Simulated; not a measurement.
# Ba2MnTeO6, PBE +U: a self-consistent calculation at fixed positions

Program: an electronic-structure code (development build), plane waves with its own PAW datasets. The cell is a slab in vacuum. It was generated, and needn't be a real material.

## Input

Lengths are in Å, energies in eV and positions fractional. Keys for the starting density, mixing and convergence are left out.

```yaml
crystal:
  lattice:
    - [5.630811, 0.0, 0.0]
    - [-2.544372, -4.860841, 0.0]
    - [0.0, 0.0, 14.535796]
  atoms:
    - { symbol: Ba, position: [0.519699, 0.46263, 0.283602] }
    - { symbol: Ba, position: [0.870749, 0.120848, 0.125012] }
    - { symbol: Mn, position: [0.193644, 0.795469, 0.211149] }
    - { symbol: Te, position: [0.529316, 0.439713, 0.038727] }
    - { symbol: O, position: [0.985534, 0.968065, 0.295232] }
    - { symbol: O, position: [0.372734, 0.156639, 0.106901] }
    - { symbol: O, position: [0.384551, 0.613317, 0.114675] }
    - { symbol: O, position: [0.011277, 0.43481, 0.289412] }
    - { symbol: O, position: [0.537192, 0.95483, 0.293758] }
    - { symbol: O, position: [0.832377, 0.620909, 0.107194] }
kpoints:
  mp_grid: { grid: [4, 4, 1], shift: [0.0, 0.0, 0.0] }
magnetization:
  spin_polarized: true
scf:
  occupations: { method: gaussian, width: 0.0114 }
hamiltonian:
  pseudopotentials: { kind: paw }
  xc: pbe
  hubbard:
    projectors: all-electron-ortho-atomic
    sites:
      - { species: Mn, l: d, u_eff: 3.74 }
      - { species: O, l: p, u_eff: 5.13 }
basis:
  ecutwfc: 420
```

## Result

- Free energy: -26169.7491 eV per cell, -2616.9749 eV per atom (its zero depends on the PAW datasets)
- Energy extrapolated to zero smearing: -26169.7489 eV per cell
- Valence electrons: 87
- k-points at the start of the run: 10
- Spin: collinear
- Total spin moment of the cell: about -3.0 μB

Electrons near each atom are the smooth valence density's integral over a sphere (radii in Å: Ba 1.40, Mn 1.40, Te 1.40, O 0.95). The spheres may overlap, only waves up to 11 Å⁻¹ are summed, and the values aren't ionic charges. The spin moments are the program's own, from other spheres that don't overlap.

| Atom | Electrons | Spin moment, μB |
|---|---|---|
| Ba 1 | 7.37 | -0.01 |
| Ba 2 | 7.39 | -0.01 |
| Mn 3 | 14.01 | -4.07 |
| Te 4 | 15.41 | -0.02 |
| O 5 | 5.44 | 0.70 |
| O 6 | 5.96 | -0.02 |
| O 7 | 5.81 | -0.03 |
| O 8 | 5.49 | 0.55 |
| O 9 | 5.46 | 0.67 |
| O 10 | 5.84 | -0.02 |

Long-wave Fourier components of the smooth valence density, as the integral over the cell of the density times exp(-iG·r), in electrons:

| h k l | d, Å | Re | Im |
|---|---|---|---|
| 0 0 1 | 14.536 | 32.1 | -62.6 |
| 0 0 2 | 7.268 | -18.7 | -25.9 |
| 1 0 0 | 4.989 | -9.42 | -5.64 |
| 0 1 0 | 4.861 | -9.08 | 5.05 |
| 0 0 3 | 4.845 | 4.26 | -1.56 |
| 1 -1 0 | 4.753 | 4.99 | -10.6 |
| 1 0 1 | 4.718 | -19.4 | -0.62 |
| 1 0 -1 | 4.718 | -4.44 | 0.22 |
| 0 1 1 | 4.610 | -3.03 | -2.17 |
| 0 1 -1 | 4.610 | -19.9 | -2.14 |
| 1 -1 1 | 4.518 | 4.67 | -5.08 |
| 1 -1 -1 | 4.518 | 14.8 | -12.7 |
| 1 0 2 | 4.113 | -18.1 | 14.6 |
| 1 0 -2 | 4.113 | -10.1 | 4.57 |

This state isn't known to be the ground state.
